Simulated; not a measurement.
# Ta4Se8Fe4, PBE: a self-consistent calculation at fixed positions

Program: an electronic-structure code (development build), plane waves with its own PAW datasets. The cell is a known structure type with other elements put in, then strained and with its atoms displaced. It was generated, and needn't be a real material.

## Input

Lengths are in Å, energies in eV and positions fractional. Keys for the starting density, mixing and convergence are left out.

```yaml
crystal:
  lattice:
    - [7.854405, -0.189462, 0.042342]
    - [-0.145597, 5.944775, -0.177271]
    - [-3.34848, -0.115238, 6.632895]
  atoms:
    - { symbol: Ta, position: [0.486875, 0.481833, 0.199115] }
    - { symbol: Ta, position: [0.502867, 0.977062, 0.297452] }
    - { symbol: Ta, position: [0.50675, 0.515118, 0.800892] }
    - { symbol: Ta, position: [0.486249, 0.016162, 0.70068] }
    - { symbol: Se, position: [0.171459, 0.745854, 0.087122] }
    - { symbol: Se, position: [0.815975, 0.23404, 0.404971] }
    - { symbol: Se, position: [0.824114, 0.24672, 0.905957] }
    - { symbol: Se, position: [0.188252, 0.751928, 0.591506] }
    - { symbol: Se, position: [0.716546, 0.732813, 0.636432] }
    - { symbol: Se, position: [0.269891, 0.234333, 0.869179] }
    - { symbol: Se, position: [0.265495, 0.251143, 0.353163] }
    - { symbol: Se, position: [0.729959, 0.763103, 0.141983] }
    - { symbol: Fe, position: [0.393817, 0.655862, 0.429267] }
    - { symbol: Fe, position: [0.598991, 0.155203, 0.061894] }
    - { symbol: Fe, position: [0.601527, 0.351346, 0.556084] }
    - { symbol: Fe, position: [0.406641, 0.844753, 0.947668] }
kpoints:
  mp_grid: { grid: [3, 3, 3], shift: [0.5, 0.0, 0.0] }
magnetization:
  spin_polarized: false
scf:
  occupations: { method: fermi_dirac, width: 0.0553 }
  lower_state_search: "off"
hamiltonian:
  pseudopotentials: { kind: paw }
  xc: pbe
basis:
  ecutwfc: 420
```

## Result

- Free energy: -101409.3687 eV per cell, -6338.0855 eV per atom (its zero depends on the PAW datasets)
- Energy extrapolated to zero smearing: -101409.2918 eV per cell
- Valence electrons: 244
- k-points at the start of the run: 14
- Spin: not polarised

Electrons near each atom are the smooth valence density's integral over a sphere (radii in Å: Ta 1.40, Se 1.40, Fe 1.40). The spheres may overlap, only waves up to 11 Å⁻¹ are summed, and the values aren't ionic charges.

| Atom | Electrons |
|---|---|
| Ta 1 | 11.43 |
| Ta 2 | 11.49 |
| Ta 3 | 11.35 |
| Ta 4 | 11.43 |
| Se 5 | 15.07 |
| Se 6 | 15.13 |
| Se 7 | 15.03 |
| Se 8 | 15.15 |
| Se 9 | 15.22 |
| Se 10 | 15.17 |
| Se 11 | 15.10 |
| Se 12 | 15.17 |
| Fe 13 | 16.55 |
| Fe 14 | 16.54 |
| Fe 15 | 16.44 |
| Fe 16 | 16.58 |

Long-wave Fourier components of the smooth valence density, as its integral over the cell times exp(-iG·r), in electrons:

| h k l | d, Å | Re | Im |
|---|---|---|---|
| 1 0 0 | 7.018 | -76.3 | -1.34 |
| 0 0 1 | 6.642 | 1.79 | -3.13 |
| 1 0 -1 | 6.486 | 1.68 | -1.09 |
| 0 1 0 | 5.932 | 1.96 | 0.63 |
| 1 -1 0 | 4.695 | -21.7 | 1.96 |
| 0 1 -1 | 4.560 | 18.6 | 0.11 |
| 1 -1 -1 | 4.393 | -22.7 | 0.16 |
| 1 1 0 | 4.382 | 22.3 | -2.03 |
| 1 1 -1 | 4.362 | -27.6 | 1.47 |
| 0 1 1 | 4.300 | 18.7 | -2.20 |
| 1 0 1 | 4.010 | -0.04 | -0.52 |
| 2 0 -1 | 3.908 | 2.43 | 0.27 |
| 1 0 -2 | 3.712 | -20.5 | -1.56 |
| 2 0 0 | 3.509 | -29.4 | -0.94 |

This state isn't known to be the ground state.
